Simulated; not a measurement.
# Sn2ZnNa6, a composed functional: a self-consistent calculation at fixed positions

Program: an electronic-structure code (development build), plane waves with its own PAW datasets. The cell is strained, with displaced atoms. It was generated, and needn't be a real material.

## Input

Lengths are in Å, energies in eV and positions fractional. Keys for the starting density, mixing and convergence are left out.

```yaml
crystal:
  lattice:
    - [0.004188, 5.519331, -0.022886]
    - [5.064081, -2.75581, 0.008908]
    - [1.319634, 0.03957, -9.316302]
  atoms:
    - { symbol: Sn, position: [0.142805, 0.283328, 0.751314] }
    - { symbol: Sn, position: [0.868929, 0.717684, 0.243564] }
    - { symbol: Zn, position: [0.00951, 0.00963, 0.003868] }
    - { symbol: Na, position: [0.455553, 0.937666, 0.715735] }
    - { symbol: Na, position: [0.518702, 0.046331, 0.272614] }
    - { symbol: Na, position: [0.286398, 0.584098, 0.071735] }
    - { symbol: Na, position: [0.692497, 0.391207, 0.940107] }
    - { symbol: Na, position: [0.169297, 0.327385, 0.418454] }
    - { symbol: Na, position: [0.855705, 0.681992, 0.585994] }
kpoints:
  mp_grid: { grid: [4, 4, 2], shift: [0.5, 0.0, 0.0] }
magnetization:
  spin_polarized: false
scf:
  occupations: { method: fermi_dirac, width: 0.0177 }
  lower_state_search: "off"
hamiltonian:
  pseudopotentials: { kind: paw }
  xc: { exchange: pbe, correlation: lda }
basis:
  ecutwfc: 420
```

## Result

- Free energy: -24504.7214 eV per cell, -2722.7468 eV per atom (its zero depends on the PAW datasets)
- Energy extrapolated to zero smearing: -24504.7214 eV per cell
- Valence electrons: 94
- k-points at the start of the run: 16
- Spin: not polarised

Electrons near each atom are the smooth valence density's integral over a sphere (radii in Å: Sn 1.40, Zn 1.40, Na 1.40). The spheres may overlap, only waves up to 11 Å⁻¹ are summed, and the values aren't ionic charges.

| Atom | Electrons |
|---|---|
| Sn 1 | 12.32 |
| Sn 2 | 12.34 |
| Zn 3 | 11.24 |
| Na 4 | 8.25 |
| Na 5 | 8.26 |
| Na 6 | 8.26 |
| Na 7 | 8.25 |
| Na 8 | 8.23 |
| Na 9 | 8.23 |

Long-wave Fourier components of the smooth valence density, as its integral over the cell times exp(-iG·r), in electrons:

| h k l | d, Å | Re | Im |
|---|---|---|---|
| 0 0 1 | 9.315 | 9.97 | -0.74 |
| 0 1 0 | 5.016 | 0.65 | -0.66 |
| 1 0 0 | 4.836 | 13.9 | -3.35 |
| 1 -1 0 | 4.835 | 11.8 | -1.25 |
| 0 1 1 | 4.701 | 15.1 | -1.54 |
| 0 0 2 | 4.658 | -8.53 | -3.25 |
| 1 0 1 | 4.431 | 8.82 | 0.42 |
| 1 -1 -1 | 4.402 | 8.94 | -0.44 |
| 1 -1 1 | 4.189 | -4.48 | 0.02 |
| 0 1 -1 | 4.178 | -10.5 | -1.81 |
| 1 0 -1 | 4.166 | -5.10 | 0.71 |
| 0 1 2 | 3.681 | 9.20 | -2.70 |
| 1 0 2 | 3.488 | 10.9 | -0.49 |
| 1 -1 -2 | 3.461 | 12.3 | -0.49 |

This state isn't known to be the ground state.
